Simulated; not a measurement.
# Li4S2O8, PBE: a self-consistent calculation at fixed positions

Program: an electronic-structure code (development build), plane waves with its own PAW datasets. The cell is strained, with displaced atoms. It was generated, and needn't be a real material.

## Input

Lengths are in Å, energies in eV and positions fractional. Keys for the starting density, mixing and convergence are left out.

```yaml
crystal:
  lattice:
    - [2.798932, 4.140409, -0.118382]
    - [2.785078, -4.131073, 0.06058]
    - [0.0652, 0.136026, -6.055552]
  atoms:
    - { symbol: Li, position: [0.499264, 0.506599, 0.01195] }
    - { symbol: Li, position: [0.491955, 0.496124, 0.49597] }
    - { symbol: Li, position: [0.192272, 0.823727, 0.755483] }
    - { symbol: Li, position: [0.80853, 0.184457, 0.257101] }
    - { symbol: S, position: [0.873185, 0.149808, 0.73297] }
    - { symbol: S, position: [0.133746, 0.845311, 0.249914] }
    - { symbol: O, position: [0.245446, 0.765941, 0.441063] }
    - { symbol: O, position: [0.741648, 0.241088, 0.945053] }
    - { symbol: O, position: [0.760328, 0.254605, 0.554116] }
    - { symbol: O, position: [0.255236, 0.744962, 0.051421] }
    - { symbol: O, position: [0.722543, 0.807731, 0.746615] }
    - { symbol: O, position: [0.269706, 0.199052, 0.243783] }
    - { symbol: O, position: [0.795026, 0.712256, 0.246894] }
    - { symbol: O, position: [0.196209, 0.27818, 0.751339] }
kpoints:
  mp_grid: { grid: [4, 4, 3], shift: [0.0, 0.0, 0.0] }
magnetization:
  spin_polarized: false
scf:
  occupations: { method: tetrahedron }
  lower_state_search: "off"
hamiltonian:
  pseudopotentials: { kind: paw }
  xc: pbe
basis:
  ecutwfc: 420
```

## Result

- Free energy: -7167.0509 eV per cell, -511.9322 eV per atom (its zero depends on the PAW datasets)
- Valence electrons: 72
- k-points at the start of the run: 26
- Spin: not polarised

Electrons near each atom are the smooth valence density's integral over a sphere (radii in Å: Li 1.40, S 1.32, O 0.95). The spheres may overlap, only waves up to 11 Å⁻¹ are summed, and the values aren't ionic charges.

| Atom | Electrons |
|---|---|
| Li 1 | 3.22 |
| Li 2 | 3.07 |
| Li 3 | 3.19 |
| Li 4 | 3.27 |
| S 5 | 9.46 |
| S 6 | 9.34 |
| O 7 | 6.02 |
| O 8 | 5.88 |
| O 9 | 6.02 |
| O 10 | 5.97 |
| O 11 | 5.80 |
| O 12 | 5.76 |
| O 13 | 5.82 |
| O 14 | 5.90 |

Long-wave Fourier components of the smooth valence density, as the integral over the cell of the density times exp(-iG·r), in electrons:

| h k l | d, Å | Re | Im |
|---|---|---|---|
| 0 0 1 | 6.050 | -0.08 | -0.32 |
| 1 0 0 | 4.632 | 4.03 | -0.12 |
| 0 1 0 | 4.621 | 3.69 | -0.16 |
| 1 -1 0 | 4.133 | -2.67 | 0.40 |
| 1 0 1 | 3.755 | -8.94 | -0.27 |
| 0 1 -1 | 3.685 | -8.70 | -0.39 |
| 0 1 1 | 3.660 | 7.83 | 1.16 |
| 1 0 -1 | 3.605 | 6.60 | -0.88 |
| 1 -1 1 | 3.485 | -12.0 | 0.09 |
| 1 -1 -1 | 3.345 | 11.8 | 0.34 |
| 0 0 2 | 3.025 | -8.25 | -0.65 |
| 1 1 0 | 2.792 | 11.0 | -0.84 |
| 1 0 2 | 2.583 | -7.62 | -0.08 |
| 1 1 1 | 2.555 | -0.46 | 0.59 |

This state isn't known to be the ground state.
